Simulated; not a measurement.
# Zr8O16, PBE +U: a self-consistent calculation at fixed positions

Program: an electronic-structure code (development build), plane waves with its own PAW datasets. The cell is a crystal's, with a point defect. It was generated, and needn't be a real material.

## Input

Lengths are in Å, energies in eV and positions fractional. Keys for the starting density, mixing and convergence are left out.

```yaml
crystal:
  lattice:
    - [0.0, 5.05847338, 5.05847338]
    - [5.05847338, 0.0, 5.05847338]
    - [5.05847338, 5.05847338, 0.0]
  atoms:
    - { symbol: Zr, position: [0.004846317, 0.004846317, 0.004846317] }
    - { symbol: Zr, position: [0.004846317, 0.004846317, 0.48546105] }
    - { symbol: Zr, position: [0.004846317, 0.48546105, 0.004846317] }
    - { symbol: Zr, position: [0.0, 0.5, 0.5] }
    - { symbol: Zr, position: [0.48546105, 0.004846317, 0.004846317] }
    - { symbol: Zr, position: [0.5, 0.0, 0.5] }
    - { symbol: Zr, position: [0.5, 0.5, 0.0] }
    - { symbol: Zr, position: [0.5, 0.5, 0.5] }
    - { symbol: O, position: [0.125, 0.125, 0.125] }
    - { symbol: O, position: [0.125, 0.125, 0.625] }
    - { symbol: O, position: [0.125, 0.625, 0.125] }
    - { symbol: O, position: [0.125, 0.625, 0.625] }
    - { symbol: O, position: [0.625, 0.125, 0.125] }
    - { symbol: O, position: [0.625, 0.125, 0.625] }
    - { symbol: O, position: [0.625, 0.625, 0.125] }
    - { symbol: O, position: [0.625, 0.625, 0.625] }
    - { symbol: O, position: [0.375, 0.375, 0.375] }
    - { symbol: O, position: [0.375, 0.375, 0.875] }
    - { symbol: O, position: [0.375, 0.875, 0.375] }
    - { symbol: O, position: [0.375, 0.875, 0.875] }
    - { symbol: O, position: [0.875, 0.375, 0.375] }
    - { symbol: O, position: [0.875, 0.375, 0.875] }
    - { symbol: O, position: [0.875, 0.875, 0.375] }
    - { symbol: O, position: [0.875, 0.875, 0.875], spin: 1.0 }
kpoints:
  mp_grid: { grid: [3, 3, 3], shift: [0.0, 0.0, 0.0] }
magnetization:
  spin_polarized: true
scf:
  occupations: { method: fermi_dirac }
hamiltonian:
  pseudopotentials: { kind: paw }
  xc: pbe
  hubbard:
    projectors: all-electron-ortho-atomic
    sites: [{ species: O, l: p, u_eff: 8.92 }]
basis:
  ecutwfc: 420
total_charge: 1
```

## Result

- Free energy: -42545.7408 eV per cell, -1772.7392 eV per atom (its zero depends on the PAW datasets)
- Energy extrapolated to zero smearing: -42545.7408 eV per cell
- Valence electrons: 191
- k-points at the start of the run: 14 (the crystal's symmetry wasn't imposed)
- Spin: collinear
- Total spin moment of the cell: about 1.1 μB

Electrons near each atom are the smooth valence density's integral over a sphere (radii in Å: Zr 1.40, O 0.95). The spheres may overlap, only waves up to 11 Å⁻¹ are summed, and the values aren't ionic charges. The spin moments are the program's own, from other spheres that don't overlap.

| Atom | Electrons | Spin moment, μB |
|---|---|---|
| Zr 1 | 10.01 | 0.00 |
| Zr 2 | 10.01 | 0.00 |
| Zr 3 | 10.01 | 0.00 |
| Zr 4 | 9.98 | 0.00 |
| Zr 5 | 10.01 | 0.00 |
| Zr 6 | 9.98 | 0.00 |
| Zr 7 | 9.98 | 0.00 |
| Zr 8 | 9.98 | 0.00 |
| O 9 | 6.00 | 0.01 |
| O 10 | 5.92 | 0.00 |
| O 11 | 5.92 | 0.00 |
| O 12 | 5.91 | 0.06 |
| O 13 | 5.91 | 0.06 |
| O 14 | 5.92 | 0.00 |
| O 15 | 5.92 | 0.00 |
| O 16 | 5.93 | 0.00 |
| O 17 | 5.93 | 0.01 |
| O 18 | 5.94 | 0.00 |
| O 19 | 5.94 | 0.00 |
| O 20 | 5.94 | 0.00 |
| O 21 | 5.94 | 0.00 |
| O 22 | 5.94 | 0.00 |
| O 23 | 5.94 | 0.00 |
| O 24 | 5.62 | 0.81 |

Long-wave Fourier components of the smooth valence density, as its integral over the cell times exp(-iG·r), in electrons:

| h k l | d, Å | Re | Im |
|---|---|---|---|
| 0 0 1 | 5.841 | -0.19 | -1.80 |
| 0 1 0 | 5.841 | -0.19 | -1.80 |
| 1 0 0 | 5.841 | -0.19 | -1.80 |
| 1 1 1 | 5.841 | 0.19 | -1.80 |
| 0 1 1 | 5.059 | 0.00 | -2.20 |
| 1 0 1 | 5.059 | 0.00 | -2.33 |
| 1 1 0 | 5.059 | 0.00 | -2.33 |
| 0 1 -1 | 3.577 | -0.30 | 0.00 |
| 1 0 -1 | 3.577 | -0.16 | 0.00 |
| 1 1 2 | 3.577 | 0.16 | 0.00 |
| 1 2 1 | 3.577 | 0.16 | 0.00 |
| 1 -1 0 | 3.577 | -0.16 | 0.00 |
| 2 1 1 | 3.577 | 0.30 | 0.00 |
| 0 1 2 | 3.050 | 0.04 | -0.46 |

This state isn't known to be the ground state.
